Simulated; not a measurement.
# SrNiO3, a composed functional: a self-consistent calculation at fixed positions

Program: an electronic-structure code (development build), plane waves with its own PAW datasets. The cell is a known structure type with other elements put in, then strained and with its atoms displaced. It was generated, and needn't be a real material.

## Input

Lengths are in Å, energies in eV and positions fractional. Keys for the starting density, mixing and convergence are left out.

```yaml
crystal:
  lattice:
    - [3.586506, -0.116669, 0.036091]
    - [-0.116669, 3.959362, 0.137974]
    - [0.036091, 0.137974, 3.762394]
  atoms:
    - { symbol: Sr, position: [0.004846, 0.996739, 0.012129] }
    - { symbol: Ni, position: [0.502666, 0.494821, 0.48927], spin: 2.0 }
    - { symbol: O, position: [0.001185, 0.514557, 0.503401] }
    - { symbol: O, position: [0.495205, 0.0007, 0.482871] }
    - { symbol: O, position: [0.488796, 0.478296, 0.993173] }
kpoints:
  mp_grid: { grid: [5, 5, 5], shift: [0, 0, 0] }
magnetization:
  spin_polarized: true
scf:
  occupations: { method: fermi_dirac }
hamiltonian:
  pseudopotentials: { kind: paw }
  xc:
    exchange: pbe
    correlation: pbe
    exx: [{ coeff: 0.378, omega: 0.6 }, { coeff: 0.103 }]
basis:
  ecutwfc: 420
```

## Result

- Free energy: -11085.9261 eV per cell, -2217.1852 eV per atom (its zero depends on the PAW datasets)
- Energy extrapolated to zero smearing: -11085.9160 eV per cell
- Valence electrons: 46
- k-points at the start of the run: 63
- Spin: collinear
- Total spin moment of the cell: about 0.0 μB

Electrons near each atom are the smooth valence density's integral over a sphere (radii in Å: Sr 1.40, Ni 1.38, O 0.95). The spheres may overlap, only waves up to 11 Å⁻¹ are summed, and the values aren't ionic charges. The spin moments are the program's own, from other spheres that don't overlap.

| Atom | Electrons | Spin moment, μB |
|---|---|---|
| Sr 1 | 8.14 | 0.01 |
| Ni 2 | 18.95 | 1.13 |
| O 3 | 5.74 | -0.43 |
| O 4 | 5.66 | -0.38 |
| O 5 | 5.70 | -0.35 |

Long-wave Fourier components of the smooth valence density, as the integral over the cell of the density times exp(-iG·r), in electrons:

| h k l | d, Å | Re | Im |
|---|---|---|---|
| 0 1 0 | 3.946 | -13.7 | -0.61 |
| 0 0 1 | 3.755 | -13.7 | -1.65 |
| 1 0 0 | 3.581 | -13.6 | -0.47 |
| 0 1 1 | 2.824 | 13.0 | -0.65 |
| 1 -1 0 | 2.739 | 12.7 | -1.63 |
| 0 1 -1 | 2.627 | 12.2 | -0.27 |
| 1 0 1 | 2.622 | 12.2 | 0.43 |
| 1 1 0 | 2.572 | 12.0 | 1.28 |
| 1 0 -1 | 2.562 | 12.0 | -1.35 |
| 1 -1 -1 | 2.248 | 2.15 | 1.15 |
| 1 1 1 | 2.188 | 1.72 | -0.29 |
| 1 -1 1 | 2.179 | 1.71 | 0.06 |
| 1 1 -1 | 2.062 | 1.17 | 0.73 |
| 0 2 0 | 1.973 | 21.2 | 0.99 |

This state isn't known to be the ground state.
